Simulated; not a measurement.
# O7Li2Ag2La, a composed functional: a self-consistent calculation at fixed positions

Program: an electronic-structure code (development build), plane waves with its own PAW datasets. The cell is a known structure type with other elements put in, then strained and with its atoms displaced. It was generated, and needn't be a real material.

## Input

Lengths are in Å, energies in eV and positions fractional. Keys for the starting density, mixing and convergence are left out.

```yaml
crystal:
  lattice:
    - [-0.009109, 4.103811, 0.029208]
    - [4.13075, -0.009109, -0.031162]
    - [2.136599, 1.976326, -9.948725]
  atoms:
    - { symbol: O, position: [0.254104, 0.24485, 0.438107] }
    - { symbol: O, position: [0.748249, 0.663742, 0.558948] }
    - { symbol: O, position: [0.473631, 0.495714, 0.992782] }
    - { symbol: Li, position: [0.69557, 0.250486, 0.515141] }
    - { symbol: Li, position: [0.258708, 0.715246, 0.524932] }
    - { symbol: O, position: [0.606919, 0.13773, 0.808636] }
    - { symbol: O, position: [0.129667, 0.557057, 0.798607] }
    - { symbol: O, position: [0.36629, 0.890926, 0.199479] }
    - { symbol: O, position: [0.903923, 0.373531, 0.214222] }
    - { symbol: Ag, position: [0.409909, 0.384673, 0.210203] }
    - { symbol: Ag, position: [0.595996, 0.591373, 0.78838] }
    - { symbol: La, position: [0.085175, 0.085388, 0.990375] }
kpoints:
  mp_grid: { grid: [5, 5, 2], shift: [0.0, 0.5, 0.0] }
magnetization:
  spin_polarized: false
scf:
  occupations: { method: methfessel_paxton, width: 0.1498 }
  lower_state_search: "off"
hamiltonian:
  pseudopotentials: { kind: paw }
  xc: { exchange: { pbe: 0.3, rpw86: 0.7 }, correlation: lyp }
basis:
  ecutwfc: 420
```

## Result

- Free energy: -25933.9710 eV per cell, -2161.1642 eV per atom (its zero depends on the PAW datasets)
- Energy extrapolated to zero smearing: -25933.9704 eV per cell
- Valence electrons: 97
- k-points at the start of the run: 26
- Spin: not polarised

Electrons near each atom are the smooth valence density's integral over a sphere (radii in Å: O 0.95, Li 1.40, Ag 1.40, La 1.40). The spheres may overlap, only waves up to 11 Å⁻¹ are summed, and the values aren't ionic charges.

| Atom | Electrons |
|---|---|
| O 1 | 5.39 |
| O 2 | 5.45 |
| O 3 | 5.65 |
| Li 4 | 3.06 |
| Li 5 | 2.87 |
| O 6 | 5.64 |
| O 7 | 5.63 |
| O 8 | 5.52 |
| O 9 | 5.51 |
| Ag 10 | 18.23 |
| Ag 11 | 18.61 |
| La 12 | 8.14 |

Long-wave Fourier components of the smooth valence density, as its integral over the cell times exp(-iG·r), in electrons:

| h k l | d, Å | Re | Im |
|---|---|---|---|
| 0 0 1 | 9.946 | 14.9 | 1.23 |
| 0 0 2 | 4.973 | -20.9 | 1.35 |
| 0 1 1 | 4.056 | -21.9 | -7.84 |
| 0 1 0 | 4.032 | -27.4 | -8.22 |
| 1 0 0 | 4.030 | -25.1 | -4.98 |
| 1 0 1 | 4.008 | -24.8 | -5.30 |
| 0 1 2 | 3.530 | 18.7 | 0.56 |
| 1 0 -1 | 3.512 | 12.4 | -2.93 |
| 0 1 -1 | 3.482 | 14.8 | 0.72 |
| 1 0 2 | 3.467 | 16.3 | -2.52 |
| 0 0 3 | 3.315 | -30.9 | 3.98 |
| 1 -1 0 | 2.917 | 20.1 | -2.99 |
| 1 1 1 | 2.905 | 17.9 | 0.88 |
| 0 1 3 | 2.887 | 16.5 | 0.20 |

This state isn't known to be the ground state.
